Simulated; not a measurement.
# Y2Fe2S6, BLYP: a self-consistent calculation at fixed positions

Program: an electronic-structure code (development build), plane waves with its own PAW datasets. The cell is a known structure type with other elements put in, at an estimated volume. It was generated, and needn't be a real material.

## Input

Lengths are in Å, energies in eV and positions fractional. Keys for the starting density, mixing and convergence are left out.

```yaml
crystal:
  lattice:
    - [3.798639, 0.0, 0.0]
    - [1.899319, -5.799426, 0.0]
    - [0.0, 0.0, -8.706655]
  atoms:
    - { symbol: "Y", position: [0.75587, 0.48826, 0.75] }
    - { symbol: "Y", position: [0.24413, 0.51174, 0.25] }
    - { symbol: Fe, position: [0.0, 0.0, 0.0] }
    - { symbol: Fe, position: [0.0, 0.0, 0.5] }
    - { symbol: S, position: [0.35868, 0.28264, 0.94318] }
    - { symbol: S, position: [0.64132, 0.71736, 0.44318] }
    - { symbol: S, position: [0.64132, 0.71736, 0.05682] }
    - { symbol: S, position: [0.35868, 0.28264, 0.55682] }
    - { symbol: S, position: [0.08307, 0.83386, 0.75] }
    - { symbol: S, position: [0.91693, 0.16614, 0.25] }
kpoints:
  mp_grid: { grid: [5, 3, 2], shift: [0.5, 0.5, 0.0] }
magnetization:
  spin_polarized: false
scf:
  occupations: { method: fermi_dirac, width: 0.1429 }
  lower_state_search: "off"
hamiltonian:
  pseudopotentials: { kind: paw }
  xc: blyp
total_charge: 1
basis:
  ecutwfc: 420
```

## Result

- Free energy: -22158.4493 eV per cell, -2215.8449 eV per atom (its zero depends on the PAW datasets)
- Energy extrapolated to zero smearing: -22158.0720 eV per cell
- Valence electrons: 89
- k-points at the start of the run: 16
- Spin: not polarised

Electrons near each atom are the smooth valence density's integral over a sphere (radii in Å: Y 1.40, Fe 1.40, S 1.32). The spheres may overlap, only waves up to 11 Å⁻¹ are summed, and the values aren't ionic charges.

| Atom | Electrons |
|---|---|
| Y 1 | 8.78 |
| Y 2 | 8.78 |
| Fe 3 | 15.36 |
| Fe 4 | 15.36 |
| S 5 | 5.26 |
| S 6 | 5.26 |
| S 7 | 5.26 |
| S 8 | 5.26 |
| S 9 | 5.32 |
| S 10 | 5.32 |

Long-wave Fourier components of the smooth valence density, as its integral over the cell times exp(-iG·r), in electrons:

| h k l | d, Å | Re | Im |
|---|---|---|---|
| 0 1 0 | 5.799 | 12.6 | 0.00 |
| 0 1 1 | 4.827 | -0.50 | 0.00 |
| 0 1 -1 | 4.827 | 0.50 | 0.00 |
| 0 0 2 | 4.353 | 16.2 | 0.00 |
| 1 0 0 | 3.610 | 22.5 | 0.00 |
| 1 1 0 | 3.610 | 22.5 | 0.00 |
| 0 1 2 | 3.482 | 31.3 | 0.00 |
| 0 1 -2 | 3.482 | 31.3 | 0.00 |
| 1 0 1 | 3.335 | -5.12 | 0.00 |
| 1 0 -1 | 3.335 | 5.12 | 0.00 |
| 1 1 1 | 3.335 | 5.12 | 0.00 |
| 1 1 -1 | 3.335 | -5.12 | 0.00 |
| 0 2 0 | 2.900 | 20.7 | 0.00 |
| 1 0 2 | 2.779 | 13.2 | 0.00 |

This state isn't known to be the ground state.
